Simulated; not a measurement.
# Rh4Fe4, a composed functional: a self-consistent calculation at fixed positions

Program: an electronic-structure code (development build), plane waves with its own PAW datasets. The cell is strained, with displaced atoms. It was generated, and needn't be a real material.

## Input

Lengths are in Å, energies in eV and positions fractional. Keys for the starting density, mixing and convergence are left out.

```yaml
crystal:
  lattice:
    - [2.920583, -0.037448, -2.921843]
    - [-0.055207, 5.80136, 0.019689]
    - [2.912514, -0.017759, 2.913774]
  atoms:
    - { symbol: Rh, position: [0.015714, 0.233712, 0.456678] }
    - { symbol: Rh, position: [0.016505, 0.734048, 0.487988] }
    - { symbol: Rh, position: [0.437787, 0.222961, 0.013058] }
    - { symbol: Rh, position: [0.476112, 0.720719, 0.07144] }
    - { symbol: Fe, position: [0.022174, 0.014042, 0.993246] }
    - { symbol: Fe, position: [0.025306, 0.506447, 0.052104] }
    - { symbol: Fe, position: [0.537278, 0.032254, 0.505117] }
    - { symbol: Fe, position: [0.529398, 0.479397, 0.53211] }
kpoints:
  mp_grid: { grid: [4, 3, 5], shift: [0.5, 0.0, 0.5] }
magnetization:
  spin_polarized: false
scf:
  occupations: { method: gaussian, width: 0.2438 }
  lower_state_search: "off"
hamiltonian:
  pseudopotentials: { kind: paw }
  xc: { exchange: slater, correlation: lyp }
basis:
  ecutwfc: 420
```

## Result

- Free energy: -42468.9794 eV per cell, -5308.6224 eV per atom (its zero depends on the PAW datasets)
- Energy extrapolated to zero smearing: -42468.6900 eV per cell
- Valence electrons: 132
- k-points at the start of the run: 30
- Spin: not polarised

Electrons near each atom are the smooth valence density's integral over a sphere (radii in Å: Rh 1.40, Fe 1.40). The spheres may overlap, only waves up to 11 Å⁻¹ are summed, and the values aren't ionic charges.

| Atom | Electrons |
|---|---|
| Rh 1 | 16.81 |
| Rh 2 | 16.55 |
| Rh 3 | 16.88 |
| Rh 4 | 16.57 |
| Fe 5 | 16.50 |
| Fe 6 | 16.52 |
| Fe 7 | 16.28 |
| Fe 8 | 16.14 |

Long-wave Fourier components of the smooth valence density, as the integral over the cell of the density times exp(-iG·r), in electrons:

| h k l | d, Å | Re | Im |
|---|---|---|---|
| 0 1 0 | 5.801 | -0.40 | -5.48 |
| 1 0 0 | 4.131 | 1.30 | -8.05 |
| 0 0 1 | 4.120 | -1.29 | -11.9 |
| 1 -1 0 | 3.394 | 2.41 | -2.28 |
| 0 1 -1 | 3.373 | -1.82 | -1.05 |
| 0 1 1 | 3.345 | 2.95 | 4.77 |
| 1 1 0 | 3.336 | -1.22 | 2.99 |
| 1 0 -1 | 2.918 | 6.68 | -7.23 |
| 1 0 1 | 2.916 | 1.94 | -15.2 |
| 0 2 0 | 2.900 | 3.69 | -15.9 |
| 1 -1 1 | 2.626 | 9.93 | 7.94 |
| 1 -1 -1 | 2.614 | -2.41 | -1.65 |
| 1 1 -1 | 2.599 | 1.69 | -9.22 |
| 1 1 1 | 2.586 | -6.73 | -0.08 |

This state isn't known to be the ground state. Spin polarisation was switched off, and a magnetic state may lie much lower.
